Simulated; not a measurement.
# CRh2B2Ho, PBE: a self-consistent calculation at fixed positions

Program: an electronic-structure code (development build), plane waves with its own PAW datasets. The cell is a known structure type with other elements put in, then strained and with its atoms displaced. It was generated, and needn't be a real material.

## Input

Lengths are in Å, energies in eV and positions fractional. Keys for the starting density, mixing and convergence are left out.

```yaml
crystal:
  lattice:
    - [0.019734, 3.773859, -0.078277]
    - [3.940976, 0.019734, -0.113237]
    - [2.130277, 2.000432, -5.096685]
  atoms:
    - { symbol: C, position: [0.057106, 0.072261, 0.974425] }
    - { symbol: Rh, position: [0.743484, 0.247046, 0.510781] }
    - { symbol: Rh, position: [0.236927, 0.735569, 0.51303] }
    - { symbol: B, position: [0.175775, 0.195605, 0.686767] }
    - { symbol: B, position: [0.830503, 0.860531, 0.286183] }
    - { symbol: Ho, position: [0.487213, 0.474459, 0.994562] }
kpoints:
  mp_grid: { grid: [5, 5, 4], shift: [0.0, 0.0, 0.5] }
magnetization:
  spin_polarized: false
scf:
  occupations: { method: fermi_dirac }
  lower_state_search: "off"
hamiltonian:
  pseudopotentials: { kind: paw }
  xc: pbe
basis:
  ecutwfc: 420
```

## Result

- Free energy: -24687.7378 eV per cell, -4114.6230 eV per atom (its zero depends on the PAW datasets)
- Energy extrapolated to zero smearing: -24687.3942 eV per cell
- Valence electrons: 65
- k-points at the start of the run: 50
- Spin: not polarised

Electrons near each atom are the smooth valence density's integral over a sphere (radii in Å: C 1.06, Rh 1.40, B 1.15, Ho 1.40). The spheres may overlap, only waves up to 11 Å⁻¹ are summed, and the values aren't ionic charges.

| Atom | Electrons |
|---|---|
| C 1 | 4.13 |
| Rh 2 | 16.69 |
| Rh 3 | 16.74 |
| B 4 | 3.84 |
| B 5 | 3.20 |
| Ho 6 | 18.99 |

Long-wave Fourier components of the smooth valence density, as its integral over the cell times exp(-iG·r), in electrons:

| h k l | d, Å | Re | Im |
|---|---|---|---|
| 0 0 1 | 4.991 | -9.09 | 3.14 |
| 0 1 1 | 3.737 | -9.20 | -4.07 |
| 0 1 0 | 3.591 | -11.6 | -4.07 |
| 1 0 1 | 3.577 | -10.1 | -2.11 |
| 1 0 0 | 3.481 | -10.2 | -2.21 |
| 1 1 1 | 2.735 | -3.48 | 1.05 |
| 1 -1 0 | 2.712 | -2.53 | -0.55 |
| 0 1 2 | 2.618 | -12.3 | -2.99 |
| 1 0 2 | 2.548 | -11.6 | -2.11 |
| 0 0 2 | 2.496 | 29.6 | -1.53 |
| 1 1 2 | 2.473 | 30.3 | 2.17 |
| 0 1 -1 | 2.471 | -11.0 | -2.03 |
| 1 0 -1 | 2.446 | -12.2 | -1.37 |
| 1 -1 -1 | 2.393 | 29.5 | -0.16 |

This state isn't known to be the ground state.
